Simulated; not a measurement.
# La2S2F2, PBE: a self-consistent calculation at fixed positions

Program: an electronic-structure code (development build), plane waves with its own PAW datasets. The cell is disordered. It was generated, and needn't be a real material.

## Input

Lengths are in Å, energies in eV and positions fractional. Keys for the starting density, mixing and convergence are left out.

```yaml
crystal:
  lattice:
    - [5.276498, 1.401133, -0.366778]
    - [0.468288, 4.386164, -0.625106]
    - [0.292347, 1.007021, 5.110909]
  atoms:
    - { symbol: La, position: [0.42459, 0.620809, 0.123802] }
    - { symbol: La, position: [0.101948, 0.149202, 0.606742] }
    - { symbol: S, position: [0.862885, 0.004653, 0.085284] }
    - { symbol: S, position: [0.547378, 0.333764, 0.635143] }
    - { symbol: F, position: [0.047198, 0.356452, 0.074389] }
    - { symbol: F, position: [0.677362, 0.856928, 0.708121] }
kpoints:
  mp_grid: { grid: [4, 4, 4], shift: [0.0, 0.0, 0.5] }
magnetization:
  spin_polarized: false
scf:
  occupations: { method: fermi_dirac }
  lower_state_search: "off"
hamiltonian:
  pseudopotentials: { kind: paw }
  xc: pbe
basis:
  ecutwfc: 420
```

## Result

- Free energy: -15925.7996 eV per cell, -2654.2999 eV per atom (its zero depends on the PAW datasets)
- Energy extrapolated to zero smearing: -15925.7907 eV per cell
- Valence electrons: 48
- k-points at the start of the run: 32
- Spin: not polarised

Electrons near each atom are the smooth valence density's integral over a sphere (radii in Å: La 1.40, S 1.32, F 0.96). The spheres may overlap, only waves up to 11 Å⁻¹ are summed, and the values aren't ionic charges.

| Atom | Electrons |
|---|---|
| La 1 | 8.20 |
| La 2 | 8.17 |
| S 3 | 5.35 |
| S 4 | 5.46 |
| F 5 | 6.68 |
| F 6 | 6.68 |

Long-wave Fourier components of the smooth valence density, as its integral over the cell times exp(-iG·r), in electrons:

| h k l | d, Å | Re | Im |
|---|---|---|---|
| 0 0 1 | 5.208 | 4.54 | 3.83 |
| 1 0 0 | 5.098 | 1.27 | 1.12 |
| 0 1 0 | 4.147 | 1.09 | -4.19 |
| 1 1 0 | 4.002 | 0.19 | -4.14 |
| 1 0 1 | 3.676 | -1.64 | -3.37 |
| 1 0 -1 | 3.611 | 8.32 | 2.33 |
| 0 1 1 | 3.323 | -4.75 | 8.07 |
| 1 1 1 | 3.270 | -0.29 | -5.71 |
| 0 1 -1 | 3.171 | -4.75 | -4.66 |
| 1 1 -1 | 3.085 | 1.51 | 5.39 |
| 1 -1 0 | 2.765 | 6.99 | 13.4 |
| 2 1 0 | 2.638 | -10.6 | -8.48 |
| 0 0 2 | 2.604 | 0.17 | -16.4 |
| 2 0 0 | 2.549 | 4.94 | -6.28 |

This state isn't known to be the ground state.
